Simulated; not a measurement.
# IrTiS3, PBE +U with spin-orbit coupling: a self-consistent calculation at fixed positions

Program: an electronic-structure code (development build), plane waves with its own PAW datasets. The cell is a known structure type with other elements put in, at an estimated volume. It was generated, and needn't be a real material.

## Input

Lengths are in Å, energies in eV and positions fractional. Keys for the starting density, mixing and convergence are left out.

```yaml
crystal:
  lattice:
    - [4.27262719, 0.0, 0.0]
    - [0.0119314, 4.27260514, 0.0]
    - [0.0119314, 0.01189932, 4.27259511]
  atoms:
    - { symbol: Ir, position: [0.0, 0.0, 0.0], spin: 1, spin_axis: [-0.8214, -0.13987, 0.55294] }
    - { symbol: Ti, position: [0.488, 0.488, 0.488], spin: 1, spin_axis: [-0.8214, -0.13987, 0.55294] }
    - { symbol: S, position: [0.5116, 0.5116, 0.0195] }
    - { symbol: S, position: [0.0195, 0.5116, 0.5116] }
    - { symbol: S, position: [0.5116, 0.0195, 0.5116] }
kpoints:
  mp_grid: { grid: [4, 4, 4], shift: [0.0, 0.0, 0.0] }
magnetization:
  noncollinear: true
  spin_orbit: true
scf:
  occupations: { method: fermi_dirac }
hamiltonian:
  pseudopotentials: { kind: paw_fr }
  xc: pbe
  hubbard:
    projectors: all-electron-ortho-atomic
    sites:
      - { species: Ir, l: d, u_eff: 3.12 }
      - { species: Ti, l: d, u_eff: 1.49 }
basis:
  ecutwfc: 420
```

## Result

- Free energy: -17165.2917 eV per cell, -3433.0583 eV per atom (its zero depends on the PAW datasets)
- Energy extrapolated to zero smearing: -17165.2402 eV per cell
- Valence electrons: 47
- k-points at the start of the run: 64
- Spin: spinor wavefunctions
- Total spin moment of the cell: about (-1.1, 0.0, 1.1) μB

Electrons near each atom are the smooth valence density's integral over a sphere (radii in Å: Ir 1.40, Ti 1.40, S 1.32). The spheres may overlap, only waves up to 11 Å⁻¹ are summed, and the values aren't ionic charges. The spin moments are the program's own, under a smooth weight round each atom that overlaps its neighbours', so an atom can show some of a neighbour's spin and they needn't add up to the total.

| Atom | Electrons | Spin moment (x, y, z), μB |
|---|---|---|
| Ir 1 | 15.39 | -0.73, 0.01, 0.72 |
| Ti 2 | 12.79 | -0.04, 0.00, 0.04 |
| S 3 | 5.68 | -0.04, 0.00, 0.04 |
| S 4 | 5.68 | -0.04, 0.00, 0.04 |
| S 5 | 5.68 | -0.04, 0.00, 0.04 |

Eigenvalues of the Hubbard occupation matrices (spin and orbital together):

- Ir 1 5d: 0.15 0.16 0.87 0.90 0.94 0.95 0.97 0.97 0.97 0.98
- Ti 2 3d: 0.26 0.27 0.27 0.29 0.29 0.29 0.39 0.39 0.39 0.39

Long-wave Fourier components of the smooth valence density, as its integral over the cell times exp(-iG·r), in electrons:

| h k l | d, Å | Re | Im |
|---|---|---|---|
| 0 0 1 | 4.273 | -0.33 | -0.62 |
| 1 0 0 | 4.273 | -0.33 | -0.62 |
| 0 1 0 | 4.273 | -0.33 | -0.62 |
| 1 0 1 | 3.025 | 14.7 | 1.85 |
| 0 1 1 | 3.025 | 14.7 | 1.85 |
| 1 1 0 | 3.025 | 14.7 | 1.85 |
| 1 0 -1 | 3.017 | 14.8 | 0.00 |
| 1 -1 0 | 3.017 | 14.8 | 0.00 |
| 0 1 -1 | 3.017 | 14.8 | 0.00 |
| 1 1 1 | 2.474 | 7.03 | -2.87 |
| 1 -1 -1 | 2.465 | 6.97 | 0.96 |
| 1 1 -1 | 2.465 | 6.97 | -0.96 |
| 1 -1 1 | 2.465 | 6.97 | -0.96 |
| 0 0 2 | 2.136 | 15.0 | 0.17 |

This state isn't known to be the ground state.
